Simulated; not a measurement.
# Fe2As2Mn2, a composed functional: a self-consistent calculation at fixed positions

Program: an electronic-structure code (development build), plane waves with its own PAW datasets. The cell is strained, with displaced atoms. It was generated, and needn't be a real material.

## Input

Lengths are in Å, energies in eV and positions fractional. Keys for the starting density, mixing and convergence are left out.

```yaml
crystal:
  lattice:
    - [3.748879, -0.002219, 0.004678]
    - [-0.002219, 3.752564, 0.003324]
    - [0.007493, 0.005324, 6.000372]
  atoms:
    - { symbol: Fe, position: [0.005512, 0.002848, 0.99034], spin: 4.0 }
    - { symbol: Fe, position: [0.512127, 0.497683, 0.99622], spin: 4.0 }
    - { symbol: As, position: [0.997587, 0.505702, 0.738764] }
    - { symbol: As, position: [0.4989, 0.018058, 0.269128] }
    - { symbol: Mn, position: [0.003004, 0.49518, 0.308373], spin: 4.5 }
    - { symbol: Mn, position: [0.492746, 0.000859, 0.655687], spin: 4.5 }
kpoints:
  mp_grid: { grid: [5, 5, 3], shift: [0, 0, 0] }
magnetization:
  spin_polarized: true
scf:
  occupations: { method: fermi_dirac }
hamiltonian:
  pseudopotentials: { kind: paw }
  xc:
    exchange: hjs_pbesol
    correlation: pbesol
    exx: { coeff: 0.175, omega: 0.221 }
basis:
  ecutwfc: 420
```

## Result

- Free energy: -26302.3859 eV per cell, -4383.7310 eV per atom (its zero depends on the PAW datasets)
- Energy extrapolated to zero smearing: -26302.3614 eV per cell
- Valence electrons: 92
- k-points at the start of the run: 38
- Spin: collinear
- Total spin moment of the cell: about 3.6 μB

Electrons near each atom are the smooth valence density's integral over a sphere (radii in Å: Fe 1.40, As 1.40, Mn 1.40). The spheres may overlap, only waves up to 11 Å⁻¹ are summed, and the values aren't ionic charges. The spin moments are the program's own, from other spheres that don't overlap.

| Atom | Electrons | Spin moment, μB |
|---|---|---|
| Fe 1 | 16.02 | -2.49 |
| Fe 2 | 16.02 | -2.48 |
| As 3 | 14.56 | 0.01 |
| As 4 | 14.58 | 0.00 |
| Mn 5 | 14.30 | 4.05 |
| Mn 6 | 14.33 | 3.88 |

Long-wave Fourier components of the smooth valence density, as its integral over the cell times exp(-iG·r), in electrons:

| h k l | d, Å | Re | Im |
|---|---|---|---|
| 0 0 1 | 6.000 | 14.2 | -0.10 |
| 0 1 0 | 3.753 | -0.06 | -1.73 |
| 1 0 0 | 3.749 | 0.03 | -0.12 |
| 0 1 1 | 3.184 | -4.48 | -1.56 |
| 1 0 1 | 3.183 | 2.67 | 3.24 |
| 0 1 -1 | 3.179 | -0.89 | 1.31 |
| 1 0 -1 | 3.176 | 2.68 | -1.55 |
| 0 0 2 | 3.000 | -8.56 | 0.24 |
| 1 -1 0 | 2.654 | -16.3 | -2.75 |
| 1 1 0 | 2.651 | -16.3 | -0.54 |
| 1 -1 1 | 2.427 | 29.9 | 0.85 |
| 1 1 1 | 2.427 | 30.7 | 0.67 |
| 1 -1 -1 | 2.426 | 29.4 | -2.50 |
| 1 1 -1 | 2.422 | 28.6 | -2.71 |

This state isn't known to be the ground state.
